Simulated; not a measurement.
# O6LaBa2Sb, r2SCAN: a self-consistent calculation at fixed positions

Program: an electronic-structure code (development build), plane waves with its own PAW datasets. The cell is a known structure type with other elements put in, at an estimated volume. It was generated, and needn't be a real material.

## Input

Lengths are in Å, energies in eV and positions fractional. Keys for the starting density, mixing and convergence are left out.

```yaml
crystal:
  lattice:
    - [0.0, 4.435892, 4.435892]
    - [4.435892, 0.0, 4.435892]
    - [4.435892, 4.435892, 0.0]
  atoms:
    - { symbol: O, position: [0.75, 0.25, 0.25] }
    - { symbol: O, position: [0.25, 0.75, 0.25] }
    - { symbol: O, position: [0.25, 0.75, 0.75] }
    - { symbol: O, position: [0.75, 0.25, 0.75] }
    - { symbol: O, position: [0.25, 0.25, 0.75] }
    - { symbol: O, position: [0.75, 0.75, 0.25] }
    - { symbol: La, position: [0.5, 0.5, 0.5] }
    - { symbol: Ba, position: [0.25, 0.25, 0.25] }
    - { symbol: Ba, position: [0.75, 0.75, 0.75] }
    - { symbol: Sb, position: [0.0, 0.0, 0.0] }
kpoints:
  mp_grid: { grid: [4, 4, 4], shift: [0.0, 0.0, 0.0] }
magnetization:
  spin_polarized: false
scf:
  occupations: { method: fermi_dirac, width: 0.0122 }
  lower_state_search: "off"
hamiltonian:
  pseudopotentials: { kind: paw }
  xc: r2scan
basis:
  ecutwfc: 500
```

## Result

- Free energy: -28114.2992 eV per cell, -2811.4299 eV per atom (its zero depends on the PAW datasets)
- Energy extrapolated to zero smearing: -28114.2992 eV per cell
- Valence electrons: 82
- k-points at the start of the run: 8
- Spin: not polarised

Electrons near each atom are the smooth valence density's integral over a sphere (radii in Å: O 0.95, La 1.40, Ba 1.40, Sb 1.40). The spheres may overlap, only waves up to 11 Å⁻¹ are summed, and the values aren't ionic charges.

| Atom | Electrons |
|---|---|
| O 1 | 5.64 |
| O 2 | 5.64 |
| O 3 | 5.64 |
| O 4 | 5.64 |
| O 5 | 5.64 |
| O 6 | 5.64 |
| La 7 | 8.68 |
| Ba 8 | 7.27 |
| Ba 9 | 7.27 |
| Sb 10 | 12.92 |

Long-wave Fourier components of the smooth valence density, as the integral over the cell of the density times exp(-iG·r), in electrons:

| h k l | d, Å | Re | Im |
|---|---|---|---|
| 0 0 1 | 5.122 | 4.38 | 0.00 |
| 0 1 0 | 5.122 | 4.38 | 0.00 |
| 1 0 0 | 5.122 | 4.38 | 0.00 |
| 1 1 1 | 5.122 | 4.38 | 0.00 |
| 0 1 1 | 4.436 | 17.1 | 0.00 |
| 1 0 1 | 4.436 | 17.1 | 0.00 |
| 1 1 0 | 4.436 | 17.1 | 0.00 |
| 0 1 -1 | 3.137 | 11.3 | 0.00 |
| 1 0 -1 | 3.137 | 11.3 | 0.00 |
| 1 1 2 | 3.137 | 11.3 | 0.00 |
| 1 2 1 | 3.137 | 11.3 | 0.00 |
| 1 -1 0 | 3.137 | 11.3 | 0.00 |
| 2 1 1 | 3.137 | 11.3 | 0.00 |
| 0 1 2 | 2.675 | 4.61 | 0.00 |

This state isn't known to be the ground state.
